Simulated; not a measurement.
# Si2Ho, a composed functional: a self-consistent calculation at fixed positions

Program: an electronic-structure code (development build), plane waves with its own PAW datasets. The cell is a known structure type with other elements put in, at an estimated volume. It was generated, and needn't be a real material.

## Input

Lengths are in Å, energies in eV and positions fractional. Keys for the starting density, mixing and convergence are left out.

```yaml
crystal:
  lattice:
    - [3.739385, 0.0, 0.0]
    - [-1.869693, 3.238403, 0.0]
    - [0.0, 0.0, 4.411529]
  atoms:
    - { symbol: Si, position: [0.3333, 0.6667, 0.5] }
    - { symbol: Si, position: [0.6666, 0.3333, 0.5] }
    - { symbol: Ho, position: [0.0, 0.0, 0.0] }
kpoints:
  mp_grid: { grid: [6, 6, 4], shift: [0.0, 0.0, 0.0] }
magnetization:
  spin_polarized: false
scf:
  occupations: { method: gaussian, width: 0.0217 }
  lower_state_search: standard
hamiltonian:
  pseudopotentials: { kind: paw }
  xc: { exchange: r2scan, correlation: pbe }
basis:
  ecutwfc: 500
```

## Result

- Free energy: -12605.4666 eV per cell, -4201.8222 eV per atom (its zero depends on the PAW datasets)
- Energy extrapolated to zero smearing: -12605.4624 eV per cell
- Valence electrons: 29
- k-points at the start of the run: 76 (the crystal's symmetry wasn't imposed)
- Spin: not polarised

Electrons near each atom are the smooth valence density's integral over a sphere (radii in Å: Si 1.40, Ho 1.40). The spheres may overlap, only waves up to 11 Å⁻¹ are summed, and the values aren't ionic charges.

| Atom | Electrons |
|---|---|
| Si 1 | 4.08 |
| Si 2 | 4.08 |
| Ho 3 | 18.97 |

Long-wave Fourier components of the smooth valence density, as its integral over the cell times exp(-iG·r), in electrons:

| h k l | d, Å | Re | Im |
|---|---|---|---|
| 0 0 1 | 4.412 | 12.2 | 0.00 |
| 0 1 0 | 3.238 | 12.8 | 0.00 |
| 1 -1 0 | 3.238 | 12.8 | 0.00 |
| 1 0 0 | 3.238 | 12.8 | 0.00 |
| 0 1 1 | 2.611 | 12.9 | 0.00 |
| 0 1 -1 | 2.611 | 12.9 | 0.00 |
| 1 -1 1 | 2.611 | 12.9 | 0.00 |
| 1 -1 -1 | 2.611 | 12.9 | 0.00 |
| 1 0 1 | 2.611 | 12.9 | 0.00 |
| 1 0 -1 | 2.611 | 12.9 | 0.00 |
| 0 0 2 | 2.206 | 10.8 | 0.00 |
| 1 -2 0 | 1.870 | 8.40 | 0.00 |
| 1 1 0 | 1.870 | 8.40 | 0.00 |
| 2 -1 0 | 1.870 | 8.40 | 0.00 |

This state isn't known to be the ground state.
